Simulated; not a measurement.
# Al2Ge4Sm4, a composed functional: a self-consistent calculation at fixed positions

Program: an electronic-structure code (development build), plane waves with its own PAW datasets. The cell is a known structure type with other elements put in, then strained and with its atoms displaced. It was generated, and needn't be a real material.

## Input

Lengths are in Å, energies in eV and positions fractional. Keys for the starting density, mixing and convergence are left out.

```yaml
crystal:
  lattice:
    - [-0.031775, 5.788558, -0.082446]
    - [5.003017, -2.922584, 0.197215]
    - [1.713996, 0.09794, -7.695495]
  atoms:
    - { symbol: Al, position: [0.132914, 0.979951, 0.252071] }
    - { symbol: Al, position: [0.855642, 0.99522, 0.763874] }
    - { symbol: Ge, position: [0.234599, 0.206804, 0.515544] }
    - { symbol: Ge, position: [0.049519, 0.752593, 0.001556] }
    - { symbol: Ge, position: [0.703764, 0.675658, 0.492125] }
    - { symbol: Ge, position: [0.06016, 0.367499, 0.992449] }
    - { symbol: Sm, position: [0.439122, 0.6662, 0.213107] }
    - { symbol: Sm, position: [0.749442, 0.253941, 0.385481] }
    - { symbol: Sm, position: [0.470111, 0.301385, 0.845342] }
    - { symbol: Sm, position: [0.19276, 0.726183, 0.652809] }
kpoints:
  mp_grid: { grid: [4, 4, 3], shift: [0.5, 0.5, 0.0] }
magnetization:
  spin_polarized: false
scf:
  occupations: { method: fermi_dirac }
  lower_state_search: standard
hamiltonian:
  pseudopotentials: { kind: paw }
  xc: { exchange: r2scan, correlation: pbe }
basis:
  ecutwfc: 500
```

## Result

- Free energy: -51303.8874 eV per cell, -5130.3887 eV per atom (its zero depends on the PAW datasets)
- Energy extrapolated to zero smearing: -51303.6029 eV per cell
- Valence electrons: 126
- k-points at the start of the run: 24
- Spin: not polarised

Electrons near each atom are the smooth valence density's integral over a sphere (radii in Å: Al 1.40, Ge 1.40, Sm 1.40). The spheres may overlap, only waves up to 11 Å⁻¹ are summed, and the values aren't ionic charges.

| Atom | Electrons |
|---|---|
| Al 1 | 2.13 |
| Al 2 | 1.97 |
| Ge 3 | 13.33 |
| Ge 4 | 13.28 |
| Ge 5 | 13.23 |
| Ge 6 | 13.24 |
| Sm 7 | 13.80 |
| Sm 8 | 13.76 |
| Sm 9 | 13.73 |
| Sm 10 | 13.79 |

Long-wave Fourier components of the smooth valence density, as its integral over the cell times exp(-iG·r), in electrons:

| h k l | d, Å | Re | Im |
|---|---|---|---|
| 0 0 1 | 7.743 | -7.42 | 1.32 |
| 1 -1 0 | 5.020 | 1.35 | -6.09 |
| 1 0 0 | 4.947 | 3.20 | -14.7 |
| 0 1 0 | 4.901 | -18.9 | 1.40 |
| 0 1 1 | 4.543 | -3.55 | 3.71 |
| 1 0 1 | 4.412 | 26.7 | -7.06 |
| 1 -1 -1 | 4.357 | -29.8 | 0.68 |
| 1 -1 1 | 4.081 | 6.50 | 4.25 |
| 1 0 -1 | 3.962 | -0.53 | -16.3 |
| 0 0 2 | 3.872 | 26.0 | 5.80 |
| 0 1 -1 | 3.830 | -11.0 | 0.44 |
| 0 1 2 | 3.359 | 24.2 | -7.72 |
| 1 0 2 | 3.240 | 6.24 | -6.67 |
| 1 -1 -2 | 3.178 | 2.96 | -10.1 |

This state isn't known to be the ground state.
